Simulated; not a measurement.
# Sr2Cr2O16Ce2Si2, PBE: a self-consistent calculation at fixed positions

Program: an electronic-structure code (development build), plane waves with its own PAW datasets. The cell is a stack of two films. It was generated, and needn't be a real material.

## Input

Lengths are in Å, energies in eV and positions fractional. Keys for the starting density, mixing and convergence are left out.

```yaml
crystal:
  lattice:
    - [5.916535, 0.018322, -0.146041]
    - [-2.142203, 5.365218, 0.054587]
    - [-0.246126, 0.002346, 9.995229]
  atoms:
    - { symbol: Sr, position: [0.743834, 0.001248, 0.126866] }
    - { symbol: Sr, position: [0.247041, 0.995099, 0.392728] }
    - { symbol: Cr, position: [0.260613, 0.501585, 0.132697] }
    - { symbol: Cr, position: [0.765665, 0.494783, 0.392841] }
    - { symbol: O, position: [0.18391, 0.239602, 0.224911] }
    - { symbol: O, position: [0.686259, 0.236551, 0.294719] }
    - { symbol: O, position: [0.996227, 0.419398, 0.033238] }
    - { symbol: O, position: [0.490999, 0.41976, 0.479073] }
    - { symbol: O, position: [0.836379, 0.765531, 0.293468] }
    - { symbol: O, position: [0.517668, 0.573062, 0.040442] }
    - { symbol: O, position: [0.029, 0.575374, 0.481632] }
    - { symbol: O, position: [0.353642, 0.767135, 0.223336] }
    - { symbol: Ce, position: [0.202151, 0.98359, 0.690497] }
    - { symbol: Ce, position: [0.806283, 0.373991, 0.809062] }
    - { symbol: Si, position: [0.424977, 0.770143, 0.924164] }
    - { symbol: Si, position: [0.596022, 0.602447, 0.582785] }
    - { symbol: O, position: [0.055128, 0.128083, 0.872962] }
    - { symbol: O, position: [0.529732, 0.0269, 0.841032] }
    - { symbol: O, position: [0.413383, 0.774305, 0.581227] }
    - { symbol: O, position: [0.168783, 0.658042, 0.845093] }
    - { symbol: O, position: [0.962642, 0.225216, 0.628315] }
    - { symbol: O, position: [0.851575, 0.696522, 0.661203] }
    - { symbol: O, position: [0.608655, 0.593419, 0.92108] }
    - { symbol: O, position: [0.495028, 0.348426, 0.656462] }
kpoints:
  mp_grid: { grid: [4, 4, 2], shift: [0.5, 0.5, 0.5] }
magnetization:
  spin_polarized: false
scf:
  occupations: { method: fermi_dirac }
  lower_state_search: "off"
hamiltonian:
  pseudopotentials: { kind: paw }
  xc: pbe
basis:
  ecutwfc: 420
```

## Result

- Free energy: -37348.1960 eV per cell, -1556.1748 eV per atom (its zero depends on the PAW datasets)
- Energy extrapolated to zero smearing: -37348.0514 eV per cell
- Valence electrons: 176
- k-points at the start of the run: 16
- Spin: not polarised

Electrons near each atom are the smooth valence density's integral over a sphere (radii in Å: Sr 1.40, Cr 1.40, O 0.95, Ce 1.40, Si 1.40). The spheres may overlap, only waves up to 11 Å⁻¹ are summed, and the values aren't ionic charges.

| Atom | Electrons |
|---|---|
| Sr 1 | 8.26 |
| Sr 2 | 8.20 |
| Cr 3 | 16.04 |
| Cr 4 | 15.86 |
| O 5 | 5.71 |
| O 6 | 5.67 |
| O 7 | 5.66 |
| O 8 | 6.05 |
| O 9 | 5.66 |
| O 10 | 6.13 |
| O 11 | 5.63 |
| O 12 | 5.69 |
| Ce 13 | 9.57 |
| Ce 14 | 9.60 |
| Si 15 | 6.59 |
| Si 16 | 8.65 |
| O 17 | 5.49 |
| O 18 | 5.90 |
| O 19 | 5.73 |
| O 20 | 5.90 |
| O 21 | 5.47 |
| O 22 | 5.95 |
| O 23 | 6.03 |
| O 24 | 5.98 |

Long-wave Fourier components of the smooth valence density, as its integral over the cell times exp(-iG·r), in electrons:

| h k l | d, Å | Re | Im |
|---|---|---|---|
| 0 0 1 | 9.986 | -3.64 | -0.05 |
| 1 0 0 | 5.497 | -2.01 | 0.19 |
| 0 1 0 | 5.372 | -27.0 | 1.55 |
| 0 0 2 | 4.993 | -9.55 | -0.61 |
| 1 0 -1 | 4.911 | -0.52 | -9.14 |
| 1 -1 0 | 4.831 | -4.23 | -4.48 |
| 0 1 1 | 4.732 | 1.09 | 8.03 |
| 0 1 -1 | 4.729 | -2.59 | -9.49 |
| 1 0 1 | 4.726 | -2.18 | -3.48 |
| 1 -1 -1 | 4.420 | -13.2 | 41.3 |
| 1 -1 1 | 4.281 | 9.47 | 32.9 |
| 1 0 -2 | 3.783 | 11.3 | -1.62 |
| 0 1 2 | 3.659 | -19.3 | 7.36 |
| 0 1 -2 | 3.656 | -22.2 | 5.26 |

This state isn't known to be the ground state.
